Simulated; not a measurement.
# Pt3Er3In3, a composed functional: a self-consistent calculation at fixed positions

Program: an electronic-structure code (development build), plane waves with its own PAW datasets. The cell is strained, with displaced atoms. It was generated, and needn't be a real material.

## Input

Lengths are in Å, energies in eV and positions fractional. Keys for the starting density, mixing and convergence are left out.

```yaml
crystal:
  lattice:
    - [7.547543, 0.080337, -0.0018]
    - [-3.704197, 6.842197, -0.258616]
    - [-0.000901, -0.150049, 3.79779]
  atoms:
    - { symbol: Pt, position: [0.331633, 0.647746, 0.034956] }
    - { symbol: Pt, position: [0.688536, 0.349363, 0.021836] }
    - { symbol: Er, position: [0.562085, 0.969275, 0.505199] }
    - { symbol: Er, position: [0.432017, 0.416904, 0.525783] }
    - { symbol: Er, position: [0.000758, 0.583804, 0.496706] }
    - { symbol: Pt, position: [0.987233, 0.001665, 0.531974] }
    - { symbol: In, position: [0.249408, 0.997085, 0.026044] }
    - { symbol: In, position: [0.729352, 0.74435, 0.969272] }
    - { symbol: In, position: [0.994282, 0.248519, 0.983948] }
kpoints:
  mp_grid: { grid: [3, 3, 5], shift: [0.0, 0.5, 0.0] }
magnetization:
  spin_polarized: false
scf:
  occupations: { method: gaussian, width: 0.0124 }
  lower_state_search: "off"
hamiltonian:
  pseudopotentials: { kind: paw }
  xc:
    exchange: { pbe: { weight: 1.0, kappa: 1.185, mu: 0.1394 } }
    correlation: pbe
basis:
  ecutwfc: 420
```

## Result

- Free energy: -89750.9108 eV per cell, -9972.3234 eV per atom (its zero depends on the PAW datasets)
- Energy extrapolated to zero smearing: -89750.9039 eV per cell
- Valence electrons: 159
- k-points at the start of the run: 23
- Spin: not polarised

Electrons near each atom are the smooth valence density's integral over a sphere (radii in Å: Pt 1.40, Er 1.40, In 1.40). The spheres may overlap, only waves up to 11 Å⁻¹ are summed, and the values aren't ionic charges.

| Atom | Electrons |
|---|---|
| Pt 1 | 17.03 |
| Pt 2 | 16.98 |
| Er 3 | 20.04 |
| Er 4 | 20.06 |
| Er 5 | 20.05 |
| Pt 6 | 17.11 |
| In 7 | 11.54 |
| In 8 | 11.62 |
| In 9 | 11.66 |

Long-wave Fourier components of the smooth valence density, as its integral over the cell times exp(-iG·r), in electrons:

| h k l | d, Å | Re | Im |
|---|---|---|---|
| 0 1 0 | 6.866 | -6.79 | 3.77 |
| 1 0 0 | 6.672 | -4.52 | 1.75 |
| 1 -1 0 | 6.556 | -2.15 | 2.78 |
| 1 1 0 | 3.950 | 9.79 | 5.02 |
| 1 -2 0 | 3.878 | 13.1 | 16.7 |
| 0 0 1 | 3.789 | -9.86 | 2.01 |
| 2 -1 0 | 3.773 | 6.29 | -10.7 |
| 0 2 0 | 3.433 | 26.9 | 5.04 |
| 0 1 -1 | 3.432 | -7.82 | -5.49 |
| 1 0 -1 | 3.349 | 1.15 | -1.28 |
| 2 0 0 | 3.336 | 25.8 | 2.87 |
| 1 -1 1 | 3.335 | -5.53 | 9.30 |
| 2 -2 0 | 3.278 | 19.1 | 1.65 |
| 1 0 1 | 3.244 | -4.77 | 2.33 |

This state isn't known to be the ground state.
